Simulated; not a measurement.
# Cs2YCl6Na, a composed functional: a self-consistent calculation at fixed positions

Program: an electronic-structure code (development build), plane waves with its own PAW datasets. The cell matches entry 4344487 of the Crystallography Open Database, at 1.012 times its volume per atom.

## Input

Lengths are in Å, energies in eV and positions fractional. Keys for the starting density, mixing and convergence are left out.

```yaml
crystal:
  lattice:
    - [0.0, 5.39096832, 5.39096832]
    - [5.39096832, 0.0, 5.39096832]
    - [5.39096832, 5.39096832, 0.0]
  atoms:
    - { symbol: Cs, position: [0.25, 0.25, 0.25] }
    - { symbol: Cs, position: [0.75, 0.75, 0.75] }
    - { symbol: "Y", position: [0.0, 0.0, 0.0] }
    - { symbol: Cl, position: [0.7561, 0.2439, 0.2439] }
    - { symbol: Cl, position: [0.2439, 0.7561, 0.2439] }
    - { symbol: Cl, position: [0.2439, 0.7561, 0.7561] }
    - { symbol: Cl, position: [0.7561, 0.2439, 0.7561] }
    - { symbol: Cl, position: [0.2439, 0.2439, 0.7561] }
    - { symbol: Cl, position: [0.7561, 0.7561, 0.2439] }
    - { symbol: Na, position: [0.5, 0.5, 0.5] }
kpoints:
  mp_grid: { grid: [3, 3, 3], shift: [0.0, 0.0, 0.0] }
magnetization:
  spin_polarized: false
scf:
  occupations: { method: fermi_dirac }
  lower_state_search: "off"
hamiltonian:
  pseudopotentials: { kind: paw }
  xc: { exchange: slater, correlation: none }
basis:
  ecutwfc: 420
```

## Result

- Free energy: -21880.9581 eV per cell, -2188.0958 eV per atom (its zero depends on the PAW datasets)
- Energy extrapolated to zero smearing: -21880.9581 eV per cell
- Valence electrons: 80
- k-points at the start of the run: 4
- Spin: not polarised

Electrons near each atom are the smooth valence density's integral over a sphere (radii in Å: Cs 1.40, Y 1.40, Cl 1.28, Na 1.40). The spheres may overlap, only waves up to 11 Å⁻¹ are summed, and the values aren't ionic charges.

| Atom | Electrons |
|---|---|
| Cs 1 | 6.61 |
| Cs 2 | 6.61 |
| Y 3 | 8.85 |
| Cl 4 | 6.16 |
| Cl 5 | 6.16 |
| Cl 6 | 6.16 |
| Cl 7 | 6.16 |
| Cl 8 | 6.16 |
| Cl 9 | 6.16 |
| Na 10 | 8.29 |

Long-wave Fourier components of the smooth valence density, as its integral over the cell times exp(-iG·r), in electrons:

| h k l | d, Å | Re | Im |
|---|---|---|---|
| 0 0 1 | 6.225 | 2.02 | 0.00 |
| 0 1 0 | 6.225 | 2.02 | 0.00 |
| 1 0 0 | 6.225 | 2.02 | 0.00 |
| 1 1 1 | 6.225 | 2.02 | 0.00 |
| 0 1 1 | 5.391 | 15.3 | 0.00 |
| 1 0 1 | 5.391 | 15.3 | 0.00 |
| 1 1 0 | 5.391 | 15.3 | 0.00 |
| 0 1 -1 | 3.812 | 13.3 | 0.00 |
| 1 0 -1 | 3.812 | 13.3 | 0.00 |
| 1 1 2 | 3.812 | 13.3 | 0.00 |
| 1 2 1 | 3.812 | 13.3 | 0.00 |
| 1 -1 0 | 3.812 | 13.3 | 0.00 |
| 2 1 1 | 3.812 | 13.3 | 0.00 |
| 1 2 2 | 3.251 | -1.50 | 0.00 |

This state isn't known to be the ground state.
